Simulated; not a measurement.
# Na2As4In2K4, r2SCAN: a self-consistent calculation at fixed positions

Program: an electronic-structure code (development build), plane waves with its own PAW datasets. The cell is disordered. It was generated, and needn't be a real material.

## Input

Lengths are in Å, energies in eV and positions fractional. Keys for the starting density, mixing and convergence are left out.

```yaml
crystal:
  lattice:
    - [6.34145, 0.855641, 0.334495]
    - [-0.3412, 7.881722, -0.615805]
    - [0.595396, -1.952141, 7.35472]
  atoms:
    - { symbol: Na, position: [0.437167, 0.746972, 0.749647] }
    - { symbol: Na, position: [0.209385, 0.788154, 0.409545] }
    - { symbol: As, position: [0.48226, 0.359644, 0.609893] }
    - { symbol: As, position: [0.322225, 0.547411, 0.017119] }
    - { symbol: As, position: [0.698626, 0.3745, 0.884934] }
    - { symbol: As, position: [0.775507, 0.086852, 0.516538] }
    - { symbol: In, position: [0.813201, 0.024679, 0.846486] }
    - { symbol: In, position: [0.143608, 0.184299, 0.65218] }
    - { symbol: K, position: [0.334138, 0.169271, 0.063345] }
    - { symbol: K, position: [0.703287, 0.755411, 0.179814] }
    - { symbol: K, position: [0.960601, 0.59516, 0.697389] }
    - { symbol: K, position: [0.795272, 0.329452, 0.261763] }
kpoints:
  mp_grid: { grid: [3, 3, 3], shift: [0.0, 0.5, 0.0] }
magnetization:
  spin_polarized: false
scf:
  occupations: { method: fermi_dirac }
  lower_state_search: "off"
hamiltonian:
  pseudopotentials: { kind: paw }
  xc: r2scan
basis:
  ecutwfc: 500
```

## Result

- Free energy: -39829.7319 eV per cell, -3319.1443 eV per atom (its zero depends on the PAW datasets)
- Energy extrapolated to zero smearing: -39829.6539 eV per cell
- Valence electrons: 140
- k-points at the start of the run: 14
- Spin: not polarised

Electrons near each atom are the smooth valence density's integral over a sphere (radii in Å: Na 1.40, As 1.40, In 1.40, K 1.40). The spheres may overlap, only waves up to 11 Å⁻¹ are summed, and the values aren't ionic charges.

| Atom | Electrons |
|---|---|
| Na 1 | 8.28 |
| Na 2 | 8.28 |
| As 3 | 14.01 |
| As 4 | 13.96 |
| As 5 | 14.09 |
| As 6 | 14.04 |
| In 7 | 11.53 |
| In 8 | 11.46 |
| K 9 | 7.87 |
| K 10 | 7.89 |
| K 11 | 7.89 |
| K 12 | 7.89 |

Long-wave Fourier components of the smooth valence density, as the integral over the cell of the density times exp(-iG·r), in electrons:

| h k l | d, Å | Re | Im |
|---|---|---|---|
| 0 1 0 | 7.403 | -8.14 | -21.3 |
| 0 0 1 | 7.136 | 0.23 | 30.3 |
| 0 1 -1 | 6.342 | -31.1 | 7.90 |
| 1 0 0 | 6.330 | -12.3 | 12.8 |
| 1 1 0 | 5.138 | 32.1 | 12.9 |
| 1 0 1 | 5.074 | -13.6 | -3.05 |
| 1 -1 0 | 4.539 | 2.14 | 10.1 |
| 1 -1 1 | 4.499 | 1.62 | 10.9 |
| 1 1 -1 | 4.461 | -0.53 | -12.1 |
| 1 0 -1 | 4.456 | -6.45 | 1.17 |
| 0 1 1 | 4.432 | -3.65 | 4.14 |
| 1 1 1 | 3.929 | -7.61 | 4.54 |
| 0 2 -1 | 3.875 | 9.73 | -8.60 |
| 0 1 -2 | 3.759 | 11.7 | -17.8 |

This state isn't known to be the ground state.
